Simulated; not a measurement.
# Gd4Ge4Ti4, PBE +U: a self-consistent calculation at fixed positions

Program: an electronic-structure code (development build), plane waves with its own PAW datasets. The cell matches entry 1522160 of the Crystallography Open Database, at 1.037 times its volume per atom.

## Input

Lengths are in Å, energies in eV and positions fractional. Keys for the starting density, mixing and convergence are left out.

```yaml
crystal:
  lattice:
    - [0.0, 0.0, 15.66262059]
    - [4.11630875, 0.0, 0.0]
    - [0.0, 4.11630875, 0.0]
  atoms:
    - { symbol: Gd, position: [0.3252, 0.0, 0.0] }
    - { symbol: Gd, position: [0.8252, 0.5, 0.5] }
    - { symbol: Gd, position: [0.1748, 0.5, 0.5] }
    - { symbol: Gd, position: [0.6748, 0.0, 0.0] }
    - { symbol: Ge, position: [0.1214, 0.0, 0.0] }
    - { symbol: Ge, position: [0.6214, 0.5, 0.5] }
    - { symbol: Ge, position: [0.3786, 0.5, 0.5] }
    - { symbol: Ge, position: [0.8786, 0.0, 0.0] }
    - { symbol: Ti, position: [0.0, 0.5, 0.0] }
    - { symbol: Ti, position: [0.5, 0.0, 0.5] }
    - { symbol: Ti, position: [0.0, 0.0, 0.5] }
    - { symbol: Ti, position: [0.5, 0.5, 0.0] }
kpoints:
  mp_grid: { grid: [2, 5, 5], shift: [0.0, 0.0, 0.0] }
magnetization:
  spin_polarized: true
scf:
  occupations: { method: fermi_dirac }
hamiltonian:
  pseudopotentials: { kind: paw }
  xc: pbe
  hubbard:
    projectors: all-electron-ortho-atomic
    sites:
      - { species: Gd, l: f, u_eff: 4.46 }
      - { species: Ti, l: d, u_eff: 6.54 }
basis:
  ecutwfc: 420
```

## Result

- Free energy: -64497.6766 eV per cell, -5374.8064 eV per atom (its zero depends on the PAW datasets)
- Energy extrapolated to zero smearing: -64497.6042 eV per cell
- Valence electrons: 176
- k-points at the start of the run: 26 (the crystal's symmetry wasn't imposed)
- Spin: collinear
- Total spin moment of the cell: about 0.0 μB

Electrons near each atom are the smooth valence density's integral over a sphere (radii in Å: Gd 1.40, Ge 1.40, Ti 1.40). The spheres may overlap, only waves up to 11 Å⁻¹ are summed, and the values aren't ionic charges. The spin moments are the program's own, from other spheres that don't overlap.

| Atom | Electrons | Spin moment, μB |
|---|---|---|
| Gd 1 | 15.71 | 7.17 |
| Gd 2 | 15.71 | -7.17 |
| Gd 3 | 15.71 | 7.20 |
| Gd 4 | 15.71 | -7.20 |
| Ge 5 | 13.18 | -0.05 |
| Ge 6 | 13.18 | 0.05 |
| Ge 7 | 13.18 | -0.08 |
| Ge 8 | 13.18 | 0.08 |
| Ti 9 | 10.74 | -1.50 |
| Ti 10 | 10.74 | 1.50 |
| Ti 11 | 10.76 | 1.70 |
| Ti 12 | 10.76 | -1.70 |

Long-wave Fourier components of the smooth valence density, as its integral over the cell times exp(-iG·r), in electrons:

| h k l | d, Å | Re | Im |
|---|---|---|---|
| 2 0 0 | 7.831 | 8.03 | 0.00 |
| 1 0 1 | 3.981 | 9.15 | 0.03 |
| 1 0 -1 | 3.981 | 9.15 | 0.03 |
| 1 1 0 | 3.981 | 9.10 | -0.03 |
| 1 -1 0 | 3.981 | 9.10 | -0.03 |
| 4 0 0 | 3.916 | -25.8 | -0.01 |
| 3 0 1 | 3.232 | 16.7 | -0.02 |
| 3 0 -1 | 3.232 | 16.7 | -0.02 |
| 3 1 0 | 3.232 | 16.7 | 0.02 |
| 3 -1 0 | 3.232 | 16.7 | 0.02 |
| 0 1 1 | 2.911 | 50.2 | 0.00 |
| 0 1 -1 | 2.911 | 50.2 | 0.00 |
| 2 1 1 | 2.728 | -47.4 | -0.01 |
| 2 1 -1 | 2.728 | -47.4 | -0.01 |

This state isn't known to be the ground state.
